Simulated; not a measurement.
# Se4In2Zn, PBE: a self-consistent calculation at fixed positions

Program: an electronic-structure code (development build), plane waves with its own PAW datasets. The cell is strained, with displaced atoms. It was generated, and needn't be a real material.

## Input

Lengths are in Å, energies in eV and positions fractional. Keys for the starting density, mixing and convergence are left out.

```yaml
crystal:
  lattice:
    - [-0.072019, 5.706342, -0.088182]
    - [5.705184, -0.072019, 0.084489]
    - [2.732108, 2.905329, -5.74087]
  atoms:
    - { symbol: Se, position: [0.334398, 0.367617, 0.729517] }
    - { symbol: Se, position: [0.649628, 0.113723, 0.258971] }
    - { symbol: Se, position: [0.931913, 0.854024, 0.765713] }
    - { symbol: Se, position: [0.098892, 0.607474, 0.268521] }
    - { symbol: In, position: [0.727241, 0.24833, 0.459844] }
    - { symbol: Zn, position: [0.974081, 0.987323, 0.991717] }
    - { symbol: In, position: [0.480061, 0.524374, 0.020542] }
kpoints:
  mp_grid: { grid: [4, 4, 3], shift: [0.0, 0.5, 0.0] }
magnetization:
  spin_polarized: false
scf:
  occupations: { method: cold, width: 0.0238 }
  lower_state_search: "off"
hamiltonian:
  pseudopotentials: { kind: paw }
  xc: pbe
basis:
  ecutwfc: 420
```

## Result

- Free energy: -36390.6394 eV per cell, -5198.6628 eV per atom (its zero depends on the PAW datasets)
- Energy extrapolated to zero smearing: -36390.6394 eV per cell
- Valence electrons: 102
- k-points at the start of the run: 24
- Spin: not polarised

Electrons near each atom are the smooth valence density's integral over a sphere (radii in Å: Se 1.40, In 1.40, Zn 1.40). The spheres may overlap, only waves up to 11 Å⁻¹ are summed, and the values aren't ionic charges.

| Atom | Electrons |
|---|---|
| Se 1 | 15.01 |
| Se 2 | 15.63 |
| Se 3 | 15.21 |
| Se 4 | 15.26 |
| In 5 | 12.08 |
| Zn 6 | 11.72 |
| In 7 | 11.50 |

Long-wave Fourier components of the smooth valence density, as the integral over the cell of the density times exp(-iG·r), in electrons:

| h k l | d, Å | Re | Im |
|---|---|---|---|
| 0 0 1 | 5.735 | 7.96 | -3.53 |
| 1 0 1 | 5.169 | 14.3 | -2.31 |
| 0 1 0 | 5.166 | -1.10 | -7.62 |
| 0 1 1 | 5.048 | -0.92 | 15.4 |
| 1 0 0 | 5.046 | 7.16 | 7.47 |
| 1 -1 0 | 4.083 | 7.73 | 0.95 |
| 1 1 1 | 3.984 | 11.2 | -3.31 |
| 1 -1 1 | 3.395 | 31.5 | 49.5 |
| 1 1 2 | 3.273 | 21.9 | -37.4 |
| 1 1 0 | 3.270 | 21.5 | 47.9 |
| 1 -1 -1 | 3.261 | 20.7 | -42.4 |
| 1 0 2 | 3.221 | -14.1 | 16.6 |
| 0 1 -1 | 3.219 | 5.94 | 10.1 |
| 0 1 2 | 3.134 | 1.20 | 0.13 |

This state isn't known to be the ground state.
